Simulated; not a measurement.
# Ta3Lu, a composed functional: a self-consistent calculation at fixed positions

Program: an electronic-structure code (development build), plane waves with its own PAW datasets. The cell is a known structure type with other elements put in, then strained and with its atoms displaced. It was generated, and needn't be a real material.

## Input

Lengths are in Å, energies in eV and positions fractional. Keys for the starting density, mixing and convergence are left out.

```yaml
crystal:
  lattice:
    - [4.18212, -0.000525, -0.000144]
    - [-0.000525, 4.185417, -0.001982]
    - [-0.000144, -0.001982, 4.186624]
  atoms:
    - { symbol: Ta, position: [0.021663, 0.509285, 0.551211] }
    - { symbol: Ta, position: [0.487972, 0.993144, 0.472299] }
    - { symbol: Ta, position: [0.465299, 0.477245, 0.983132] }
    - { symbol: Lu, position: [0.982455, 0.018037, 0.981655] }
kpoints:
  mp_grid: { grid: [4, 4, 4], shift: [0.5, 0.5, 0.5] }
magnetization:
  spin_polarized: false
scf:
  occupations: { method: fermi_dirac }
  lower_state_search: "off"
hamiltonian:
  pseudopotentials: { kind: paw }
  xc:
    exchange: { pbe: { weight: 1.0, kappa: 0.974, mu: 0.1212 } }
    correlation: pbe
basis:
  ecutwfc: 420
```

## Result

- Free energy: -43963.7989 eV per cell, -10990.9497 eV per atom (its zero depends on the PAW datasets)
- Energy extrapolated to zero smearing: -43963.7206 eV per cell
- Valence electrons: 64
- k-points at the start of the run: 32
- Spin: not polarised

Electrons near each atom are the smooth valence density's integral over a sphere (radii in Å: Ta 1.40, Lu 1.40). The spheres may overlap, only waves up to 11 Å⁻¹ are summed, and the values aren't ionic charges.

| Atom | Electrons |
|---|---|
| Ta 1 | 11.46 |
| Ta 2 | 11.34 |
| Ta 3 | 11.45 |
| Lu 4 | 23.46 |

Long-wave Fourier components of the smooth valence density, as its integral over the cell times exp(-iG·r), in electrons:

| h k l | d, Å | Re | Im |
|---|---|---|---|
| 0 0 1 | 4.187 | 11.7 | 4.62 |
| 0 1 0 | 4.185 | 11.2 | -2.68 |
| 1 0 0 | 4.182 | 11.3 | -1.68 |
| 0 1 -1 | 2.961 | 10.0 | -1.56 |
| 1 0 -1 | 2.959 | 10.8 | -2.63 |
| 1 -1 0 | 2.959 | 10.2 | 4.58 |
| 1 0 1 | 2.959 | 11.0 | 6.24 |
| 0 1 1 | 2.959 | 10.5 | -5.40 |
| 1 1 0 | 2.958 | 10.4 | 2.76 |
| 1 -1 1 | 2.417 | 27.9 | 4.91 |
| 1 1 -1 | 2.417 | 29.0 | -0.16 |
| 1 -1 -1 | 2.416 | 29.0 | 1.96 |
| 1 1 1 | 2.415 | 27.8 | 2.84 |
| 0 0 2 | 2.093 | 22.9 | 2.82 |

This state isn't known to be the ground state.
